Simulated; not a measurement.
# Sr2S2Cr2Sn2, PBE: a self-consistent calculation at fixed positions

Program: an electronic-structure code (development build), plane waves with its own PAW datasets. The cell is a known structure type with other elements put in, at an estimated volume. It was generated, and needn't be a real material.

## Input

Lengths are in Å, energies in eV and positions fractional. Keys for the starting density, mixing and convergence are left out.

```yaml
crystal:
  lattice:
    - [4.14331097, 0.0, 0.0]
    - [0.0, 4.14331097, 0.0]
    - [0.0, 0.0, 9.06899285]
  atoms:
    - { symbol: Sr, position: [0.25, 0.25, 0.1677] }
    - { symbol: Sr, position: [0.75, 0.75, 0.8323] }
    - { symbol: S, position: [0.25, 0.25, 0.6648] }
    - { symbol: S, position: [0.75, 0.75, 0.3352] }
    - { symbol: Cr, position: [0.25, 0.75, 0.0], spin: 3, spin_axis: [0.44721, 0.0, 0.89443] }
    - { symbol: Cr, position: [0.75, 0.25, 0.0], spin: 3, spin_axis: [0.44721, 0.0, -0.89443] }
    - { symbol: Sn, position: [0.25, 0.75, 0.5] }
    - { symbol: Sn, position: [0.75, 0.25, 0.5] }
kpoints:
  mp_grid: { grid: [4, 4, 2], shift: [0.0, 0.0, 0.0] }
magnetization:
  noncollinear: true
  spin_orbit: false
scf:
  occupations: { method: cold, width: 0.1815 }
hamiltonian:
  pseudopotentials: { kind: paw }
  xc: pbe
basis:
  ecutwfc: 420
```

## Result

- Free energy: -27686.1185 eV per cell, -3460.7648 eV per atom (its zero depends on the PAW datasets)
- Energy extrapolated to zero smearing: -27686.1275 eV per cell
- Valence electrons: 88
- k-points at the start of the run: 12
- Spin: spinor wavefunctions
- Total spin moment of the cell: about (0.0, 0.0, 0.0) μB

Electrons near each atom are the smooth valence density's integral over a sphere (radii in Å: Sr 1.40, S 1.32, Cr 1.40, Sn 1.40). The spheres may overlap, only waves up to 11 Å⁻¹ are summed, and the values aren't ionic charges. The spin moments are the program's own, under a smooth weight round each atom that overlaps its neighbours', so an atom can show some of a neighbour's spin and they needn't add up to the total.

| Atom | Electrons | Spin moment (x, y, z), μB |
|---|---|---|
| Sr 1 | 8.49 | 0.00, 0.00, 0.00 |
| Sr 2 | 8.49 | 0.00, 0.00, 0.00 |
| S 3 | 5.49 | 0.00, 0.00, 0.00 |
| S 4 | 5.49 | 0.00, 0.00, 0.00 |
| Cr 5 | 13.45 | 0.00, 0.00, 3.02 |
| Cr 6 | 13.45 | 0.00, 0.00, -3.02 |
| Sn 7 | 12.54 | 0.00, 0.00, 0.01 |
| Sn 8 | 12.54 | 0.00, 0.00, -0.01 |

Long-wave Fourier components of the smooth valence density, as its integral over the cell times exp(-iG·r), in electrons:

| h k l | d, Å | Re | Im |
|---|---|---|---|
| 0 0 1 | 9.069 | 3.99 | 0.00 |
| 0 0 2 | 4.535 | 33.6 | 0.00 |
| 0 1 1 | 3.769 | -4.01 | 0.00 |
| 0 1 -1 | 3.769 | 4.01 | 0.00 |
| 1 0 1 | 3.769 | -4.01 | 0.00 |
| 1 0 -1 | 3.769 | 4.01 | 0.00 |
| 0 1 2 | 3.059 | -12.8 | 0.00 |
| 0 1 -2 | 3.059 | 12.8 | 0.00 |
| 1 0 2 | 3.059 | -12.8 | 0.00 |
| 1 0 -2 | 3.059 | 12.8 | 0.00 |
| 0 0 3 | 3.023 | -1.41 | 0.00 |
| 1 1 0 | 2.930 | 20.4 | 0.00 |
| 1 -1 0 | 2.930 | -20.4 | 0.00 |
| 1 1 1 | 2.788 | 0.87 | 0.00 |

This state isn't known to be the ground state.
